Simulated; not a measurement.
# Rb5Sb5, PBE: a self-consistent calculation at fixed positions

Program: an electronic-structure code (development build), plane waves with its own PAW datasets. The cell is a slab in vacuum. It was generated, and needn't be a real material.

## Input

Lengths are in Å, energies in eV and positions fractional. Keys for the starting density, mixing and convergence are left out.

```yaml
crystal:
  lattice:
    - [4.952762, 0.0, 0.0]
    - [2.487205, 4.352663, 0.0]
    - [0.0, 0.0, 35.30792603]
  atoms:
    - { symbol: Rb, position: [0.040064, 0.099127, 0.24073915] }
    - { symbol: Rb, position: [0.44412, 0.452267, 0.34964834] }
    - { symbol: Rb, position: [0.761186, 0.649534, 0.47719363] }
    - { symbol: Rb, position: [0.086887, 0.054666, 0.59115867] }
    - { symbol: Rb, position: [0.388733, 0.395013, 0.70171914] }
    - { symbol: Sb, position: [0.72268, 0.743587, 0.30628454] }
    - { symbol: Sb, position: [0.094493, 0.102837, 0.41974828] }
    - { symbol: Sb, position: [0.358633, 0.383061, 0.52227835] }
    - { symbol: Sb, position: [0.703536, 0.753479, 0.64598904] }
    - { symbol: Sb, position: [0.988964, 0.100171, 0.75926085] }
kpoints:
  mp_grid: { grid: [4, 4, 1], shift: [0.5, 0.0, 0.0] }
magnetization:
  spin_polarized: false
scf:
  occupations: { method: cold, width: 0.196 }
  lower_state_search: "off"
hamiltonian:
  pseudopotentials: { kind: paw }
  xc: pbe
efield:
  axis: 3
  dipole_correction: true
basis:
  ecutwfc: 420
```

## Result

- Free energy: -48752.5477 eV per cell, -4875.2548 eV per atom (its zero depends on the PAW datasets)
- Energy extrapolated to zero smearing: -48752.4985 eV per cell
- Valence electrons: 120
- k-points at the start of the run: 8
- Spin: not polarised

Electrons near each atom are the smooth valence density's integral over a sphere (radii in Å: Rb 1.40, Sb 1.40). The spheres may overlap, only waves up to 11 Å⁻¹ are summed, and the values aren't ionic charges.

| Atom | Electrons |
|---|---|
| Rb 1 | 7.45 |
| Rb 2 | 7.52 |
| Rb 3 | 7.54 |
| Rb 4 | 7.48 |
| Rb 5 | 7.50 |
| Sb 6 | 13.04 |
| Sb 7 | 12.91 |
| Sb 8 | 12.98 |
| Sb 9 | 12.99 |
| Sb 10 | 12.84 |

Long-wave Fourier components of the smooth valence density, as its integral over the cell times exp(-iG·r), in electrons:

| h k l | d, Å | Re | Im |
|---|---|---|---|
| 0 0 1 | 35.308 | -65.0 | 3.55 |
| 0 0 2 | 17.654 | -14.3 | 2.40 |
| 0 0 3 | 11.769 | 16.4 | -4.71 |
| 0 0 4 | 8.827 | 15.1 | -2.06 |
| 0 0 5 | 7.062 | -11.2 | 0.64 |
| 0 0 6 | 5.885 | -1.56 | 10.5 |
| 0 0 7 | 5.044 | -7.23 | -7.36 |
| 0 0 8 | 4.413 | 7.09 | -14.0 |
| 0 1 0 | 4.353 | 6.03 | -4.26 |
| 0 1 1 | 4.320 | 11.1 | 4.15 |
| 0 1 -1 | 4.320 | -1.74 | -1.90 |
| 1 1 0 | 4.309 | -1.16 | -13.7 |
| 1 0 0 | 4.300 | 9.27 | 3.31 |
| 1 1 1 | 4.278 | 1.60 | 9.12 |

This state isn't known to be the ground state.
